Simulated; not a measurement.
# SmSn3, r2SCAN: a self-consistent calculation at fixed positions

Program: an electronic-structure code (development build), plane waves with its own PAW datasets. The cell is a known structure type with other elements put in, then strained and with its atoms displaced. It was generated, and needn't be a real material.

## Input

Lengths are in Å, energies in eV and positions fractional. Keys for the starting density, mixing and convergence are left out.

```yaml
crystal:
  lattice:
    - [4.684271, 0.001698, -0.000346]
    - [0.001698, 4.683902, 0.001228]
    - [-0.000346, 0.001228, 4.683465]
  atoms:
    - { symbol: Sm, position: [0.007721, 0.057178, 0.046697] }
    - { symbol: Sn, position: [0.015893, 0.482384, 0.477989] }
    - { symbol: Sn, position: [0.62828, 0.998323, 0.497557] }
    - { symbol: Sn, position: [0.500848, 0.443989, 0.008781] }
kpoints:
  mp_grid: { grid: [4, 4, 4], shift: [0.5, 0.5, 0.5] }
magnetization:
  spin_polarized: true
scf:
  occupations: { method: fermi_dirac, width: 0.0293 }
hamiltonian:
  pseudopotentials: { kind: paw }
  xc: r2scan
basis:
  ecutwfc: 500
```

## Result

- Free energy: -26374.3749 eV per cell, -6593.5937 eV per atom (its zero depends on the PAW datasets)
- Energy extrapolated to zero smearing: -26374.3721 eV per cell
- Valence electrons: 58
- k-points at the start of the run: 32
- Spin: collinear
- Total spin moment of the cell: about 5.9 μB

Electrons near each atom are the smooth valence density's integral over a sphere (radii in Å: Sm 1.40, Sn 1.40). The spheres may overlap, only waves up to 11 Å⁻¹ are summed, and the values aren't ionic charges. The spin moments are the program's own, from other spheres that don't overlap.

| Atom | Electrons | Spin moment, μB |
|---|---|---|
| Sm 1 | 13.96 | 5.57 |
| Sn 2 | 12.34 | 0.02 |
| Sn 3 | 12.36 | 0.01 |
| Sn 4 | 12.28 | 0.02 |

Long-wave Fourier components of the smooth valence density, as its integral over the cell times exp(-iG·r), in electrons:

| h k l | d, Å | Re | Im |
|---|---|---|---|
| 1 0 0 | 4.684 | 4.42 | 6.28 |
| 0 1 0 | 4.684 | 1.10 | -9.12 |
| 0 0 1 | 4.684 | 0.72 | -5.77 |
| 1 1 0 | 3.313 | 1.96 | 5.45 |
| 0 1 1 | 3.313 | -1.26 | -6.50 |
| 1 0 -1 | 3.312 | -2.23 | -2.44 |
| 1 0 1 | 3.312 | -2.46 | -9.30 |
| 0 1 -1 | 3.311 | 1.38 | -4.37 |
| 1 -1 0 | 3.311 | 2.57 | 8.24 |
| 1 1 1 | 2.705 | 25.6 | -7.06 |
| 1 1 -1 | 2.705 | 27.0 | -4.30 |
| 1 -1 -1 | 2.704 | 25.4 | -5.73 |
| 1 -1 1 | 2.703 | 27.2 | -8.68 |
| 2 0 0 | 2.342 | 18.8 | -8.25 |

This state isn't known to be the ground state. An open f shell has many self-consistent states, and a run often ends in a higher one.
